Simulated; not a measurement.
# Cu4Eu2, PBE: a self-consistent calculation at fixed positions

Program: an electronic-structure code (development build), plane waves with its own PAW datasets. The cell is a known structure type with other elements put in, at an estimated volume. It was generated, and needn't be a real material.

## Input

Lengths are in Å, energies in eV and positions fractional. Keys for the starting density, mixing and convergence are left out.

```yaml
crystal:
  lattice:
    - [-2.22795538, 3.56379806, 3.776871]
    - [4.45591176, 0.0, 0.0]
    - [2.22795538, 3.56379806, -3.776871]
  atoms:
    - { symbol: Cu, position: [0.214, 0.162, 0.89] }
    - { symbol: Cu, position: [0.61, 0.162, 0.286] }
    - { symbol: Cu, position: [0.786, 0.838, 0.11] }
    - { symbol: Cu, position: [0.39, 0.838, 0.714] }
    - { symbol: Eu, position: [0.796, 0.546, 0.704] }
    - { symbol: Eu, position: [0.204, 0.454, 0.296] }
kpoints:
  mp_grid: { grid: [4, 5, 4], shift: [0.0, 0.0, 0.0] }
magnetization:
  spin_polarized: true
scf:
  occupations: { method: methfessel_paxton, width: 0.2021 }
hamiltonian:
  pseudopotentials: { kind: paw }
  xc: pbe
basis:
  ecutwfc: 420
```

## Result

- Free energy: -44034.5645 eV per cell, -7339.0941 eV per atom (its zero depends on the PAW datasets)
- Energy extrapolated to zero smearing: -44034.5903 eV per cell
- Valence electrons: 110
- k-points at the start of the run: 27
- Spin: collinear
- Total spin moment of the cell: about 14.1 μB

Electrons near each atom are the smooth valence density's integral over a sphere (radii in Å: Cu 1.40, Eu 1.40). The spheres may overlap, only waves up to 11 Å⁻¹ are summed, and the values aren't ionic charges. The spin moments are the program's own, from other spheres that don't overlap.

| Atom | Electrons | Spin moment, μB |
|---|---|---|
| Cu 1 | 18.46 | 0.00 |
| Cu 2 | 18.46 | 0.00 |
| Cu 3 | 18.46 | 0.00 |
| Cu 4 | 18.46 | 0.00 |
| Eu 5 | 14.87 | 6.71 |
| Eu 6 | 14.87 | 6.71 |

Long-wave Fourier components of the smooth valence density, as its integral over the cell times exp(-iG·r), in electrons:

| h k l | d, Å | Re | Im |
|---|---|---|---|
| 0 0 1 | 5.184 | 11.1 | 0.00 |
| 1 0 0 | 5.184 | -11.1 | 0.00 |
| 1 -1 -1 | 3.838 | 11.3 | 0.00 |
| 0 1 0 | 3.838 | 11.3 | 0.00 |
| 1 0 -1 | 3.777 | -9.23 | 0.00 |
| 1 0 1 | 3.564 | 27.5 | 0.00 |
| 0 1 -1 | 2.671 | 25.2 | 0.00 |
| 1 1 0 | 2.671 | -25.2 | 0.00 |
| 1 -1 -2 | 2.671 | 25.2 | 0.00 |
| 2 -1 -1 | 2.671 | -25.2 | 0.00 |
| 0 1 2 | 2.611 | 38.9 | 0.00 |
| 1 1 1 | 2.611 | 39.0 | 0.00 |
| 2 -1 0 | 2.611 | 38.9 | 0.00 |
| 1 -1 1 | 2.611 | 39.0 | 0.00 |

This state isn't known to be the ground state.
